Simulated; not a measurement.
# Ag2Se4In2, r2SCAN: a self-consistent calculation at fixed positions

Program: an electronic-structure code (development build), plane waves with its own PAW datasets. The cell is strained, with displaced atoms. It was generated, and needn't be a real material.

## Input

Lengths are in Å, energies in eV and positions fractional. Keys for the starting density, mixing and convergence are left out.

```yaml
crystal:
  lattice:
    - [0.062768, 6.150803, -0.014102]
    - [6.261433, 0.062768, 0.022017]
    - [3.140978, 3.120315, -5.877787]
  atoms:
    - { symbol: Ag, position: [0.002586, 0.008478, 0.996206] }
    - { symbol: Ag, position: [0.748022, 0.24154, 0.505571] }
    - { symbol: Se, position: [0.374027, 0.384166, 0.759077] }
    - { symbol: Se, position: [0.631266, 0.122616, 0.244151] }
    - { symbol: Se, position: [0.882893, 0.874833, 0.740136] }
    - { symbol: Se, position: [0.140235, 0.637777, 0.245898] }
    - { symbol: In, position: [0.50023, 0.507097, 0.986254] }
    - { symbol: In, position: [0.253332, 0.74963, 0.510129] }
kpoints:
  mp_grid: { grid: [4, 3, 3], shift: [0.5, 0.0, 0.5] }
magnetization:
  spin_polarized: false
scf:
  occupations: { method: fermi_dirac, width: 0.0573 }
  lower_state_search: "off"
hamiltonian:
  pseudopotentials: { kind: paw }
  xc: r2scan
basis:
  ecutwfc: 500
```

## Result

- Free energy: -48348.1366 eV per cell, -6043.5171 eV per atom (its zero depends on the PAW datasets)
- Energy extrapolated to zero smearing: -48348.1366 eV per cell
- Valence electrons: 128
- k-points at the start of the run: 18
- Spin: not polarised

Electrons near each atom are the smooth valence density's integral over a sphere (radii in Å: Ag 1.40, Se 1.40, In 1.40). The spheres may overlap, only waves up to 11 Å⁻¹ are summed, and the values aren't ionic charges.

| Atom | Electrons |
|---|---|
| Ag 1 | 18.06 |
| Ag 2 | 18.01 |
| Se 3 | 15.14 |
| Se 4 | 15.07 |
| Se 5 | 15.11 |
| Se 6 | 15.05 |
| In 7 | 11.43 |
| In 8 | 11.45 |

Long-wave Fourier components of the smooth valence density, as the integral over the cell of the density times exp(-iG·r), in electrons:

| h k l | d, Å | Re | Im |
|---|---|---|---|
| 0 0 1 | 5.882 | 0.81 | 2.52 |
| 0 1 0 | 5.543 | 7.27 | -4.87 |
| 0 1 1 | 5.510 | 4.30 | 2.31 |
| 1 0 1 | 5.460 | 5.26 | -6.72 |
| 1 0 0 | 5.439 | 5.52 | 4.67 |
| 1 1 1 | 4.432 | -0.06 | -0.56 |
| 1 -1 0 | 4.343 | -0.04 | 2.92 |
| 1 1 0 | 3.543 | 48.6 | 47.2 |
| 1 1 2 | 3.537 | 42.9 | -48.3 |
| 1 -1 1 | 3.508 | 44.6 | 48.0 |
| 1 -1 -1 | 3.480 | 43.1 | -47.3 |
| 0 1 -1 | 3.334 | 3.68 | 5.73 |
| 1 0 2 | 3.313 | 7.27 | 3.70 |
| 0 1 2 | 3.312 | 7.77 | -10.1 |

This state isn't known to be the ground state.
